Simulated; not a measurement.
# B4Co4Nd2, PBE +U: a self-consistent calculation at fixed positions

Program: an electronic-structure code (development build), plane waves with its own PAW datasets. The cell matches entry 1510998 of the Crystallography Open Database, at 1.047 times its volume per atom.

## Input

Lengths are in Å, energies in eV and positions fractional. Keys for the starting density, mixing and convergence are left out.

```yaml
crystal:
  lattice:
    - [0.0, 0.0, 10.10022807]
    - [-3.73732806, 3.73732806, 0.0]
    - [1.86866403, 1.86866403, -5.05011403]
  atoms:
    - { symbol: B, position: [0.375, 0.0, 0.0] }
    - { symbol: B, position: [0.875, 0.5, 0.0] }
    - { symbol: B, position: [0.125, 0.5, 0.0] }
    - { symbol: B, position: [0.625, 0.0, 0.0] }
    - { symbol: Co, position: [0.0, 0.75, 0.5], spin: 3.0 }
    - { symbol: Co, position: [0.5, 0.25, 0.5], spin: 3.0 }
    - { symbol: Co, position: [0.0, 0.25, 0.5], spin: 3.0 }
    - { symbol: Co, position: [0.5, 0.75, 0.5], spin: 3.0 }
    - { symbol: Nd, position: [0.0, 0.0, 0.0], spin: 3.0 }
    - { symbol: Nd, position: [0.5, 0.5, 0.0], spin: 3.0 }
kpoints:
  mp_grid: { grid: [4, 4, 7], shift: [0.0, 0.0, 0.0] }
magnetization:
  spin_polarized: true
scf:
  occupations: { method: tetrahedron }
  lower_state_search: full
hamiltonian:
  pseudopotentials: { kind: paw }
  xc: pbe
  hubbard:
    projectors: all-electron-ortho-atomic
    sites:
      - { species: Co, l: d, u_eff: 4.82 }
      - { species: Nd, l: f, u_eff: 6.92 }
basis:
  ecutwfc: 420
```

## Result

- Free energy: -35777.8086 eV per cell, -3577.7809 eV per atom (its zero depends on the PAW datasets)
- Valence electrons: 108
- k-points at the start of the run: 58 (the crystal's symmetry wasn't imposed)
- Spin: collinear
- Total spin moment of the cell: about 3.0 μB

Electrons near each atom are the smooth valence density's integral over a sphere (radii in Å: B 1.15, Co 1.39, Nd 1.40). The spheres may overlap, only waves up to 11 Å⁻¹ are summed, and the values aren't ionic charges. The spin moments are the program's own, from other spheres that don't overlap.

| Atom | Electrons | Spin moment, μB |
|---|---|---|
| B 1 | 2.63 | 0.08 |
| B 2 | 2.63 | 0.07 |
| B 3 | 2.62 | 0.07 |
| B 4 | 2.62 | 0.07 |
| Co 5 | 16.74 | 1.81 |
| Co 6 | 16.74 | -1.81 |
| Co 7 | 16.74 | -1.80 |
| Co 8 | 16.74 | -1.80 |
| Nd 9 | 11.53 | 3.02 |
| Nd 10 | 11.53 | 3.03 |

Long-wave Fourier components of the smooth valence density, as its integral over the cell times exp(-iG·r), in electrons:

| h k l | d, Å | Re | Im |
|---|---|---|---|
| 2 0 -1 | 5.050 | -39.8 | -0.03 |
| 1 1 0 | 3.505 | 10.7 | -0.01 |
| 1 -1 0 | 3.505 | 10.7 | 0.00 |
| 1 -1 -1 | 3.505 | 10.7 | -0.01 |
| 1 1 -1 | 3.505 | 10.7 | -0.01 |
| 3 0 -2 | 2.840 | -0.01 | -0.03 |
| 0 0 1 | 2.643 | -31.8 | 0.00 |
| 0 2 0 | 2.643 | -31.8 | 0.00 |
| 4 0 -2 | 2.525 | 51.5 | 0.03 |
| 3 -1 -1 | 2.501 | 12.6 | -0.01 |
| 3 1 -1 | 2.501 | 12.6 | -0.05 |
| 3 -1 -2 | 2.501 | 12.6 | -0.04 |
| 3 1 -2 | 2.501 | 12.6 | -0.02 |
| 0 1 1 | 2.364 | 0.06 | 0.02 |

A later search on this cell and these settings reached a lower state, so the state above isn't the ground state. An open f shell has many self-consistent states, and a run often ends in a higher one.
